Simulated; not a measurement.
# NaCl2, a composed functional: a self-consistent calculation at fixed positions

Program: an electronic-structure code (development build), plane waves with its own PAW datasets. The cell is a crystal's, with a point defect. It was generated, and needn't be a real material.

## Input

Lengths are in Å, energies in eV and positions fractional. Keys for the starting density, mixing and convergence are left out.

```yaml
crystal:
  lattice:
    - [-2.728867, 0.039665, 2.924204]
    - [2.749073, -0.028116, 2.94441]
    - [-0.067781, 5.629167, 0.011549]
  atoms:
    - { symbol: Na, position: [0.979552, 0.980608, 0.003497] }
    - { symbol: Cl, position: [0.051591, 0.000807, 0.5042] }
    - { symbol: Cl, position: [0.479466, 0.50536, 0.991792] }
kpoints:
  mp_grid: { grid: [3, 3, 2], shift: [0, 0, 0] }
magnetization:
  spin_polarized: false
scf:
  occupations: { method: gaussian, width: 0.0186 }
hamiltonian:
  pseudopotentials: { kind: paw }
  xc:
    exchange: pbe
    correlation: pbe
    exx: { coeff: 0.272, omega: 0.152 }
basis:
  ecutwfc: 420
```

## Result

The hybrid ran on the mesh above. Its free energy and density were then corrected to a 5×5×3 mesh, by adding the change that a PBE run showed between the two meshes.

- Free energy: -3648.7231 eV per cell, -1216.2410 eV per atom (its zero depends on the PAW datasets)
- Valence electrons: 23
- k-points at the start of the run: 10
- Spin: not polarised

Electrons near each atom are the smooth valence density's integral over a sphere (radii in Å: Na 1.40, Cl 1.28). The spheres may overlap, only waves up to 11 Å⁻¹ are summed, and the values aren't ionic charges.

| Atom | Electrons |
|---|---|
| Na 1 | 8.23 |
| Cl 2 | 5.96 |
| Cl 3 | 6.11 |

Long-wave Fourier components of the smooth valence density, as its integral over the cell times exp(-iG·r), in electrons:

| h k l | d, Å | Re | Im |
|---|---|---|---|
| 0 0 1 | 5.628 | 7.97 | 0.28 |
| 0 1 0 | 4.018 | 7.26 | 1.04 |
| 1 0 0 | 3.990 | 6.92 | -1.17 |
| 0 1 -1 | 3.294 | -1.04 | 1.25 |
| 1 0 1 | 3.287 | -0.61 | 1.33 |
| 0 1 1 | 3.247 | -0.97 | 0.75 |
| 1 0 -1 | 3.224 | -0.65 | 1.81 |
| 1 1 0 | 2.934 | 12.8 | 0.90 |
| 0 0 2 | 2.814 | 12.8 | -0.11 |
| 1 -1 0 | 2.738 | 12.3 | -0.44 |
| 1 1 1 | 2.606 | 6.33 | 2.74 |
| 1 1 -1 | 2.597 | 6.24 | 2.58 |
| 1 -1 1 | 2.486 | 6.12 | 1.28 |
| 1 -1 -1 | 2.439 | 6.04 | 1.16 |

This state isn't known to be the ground state.
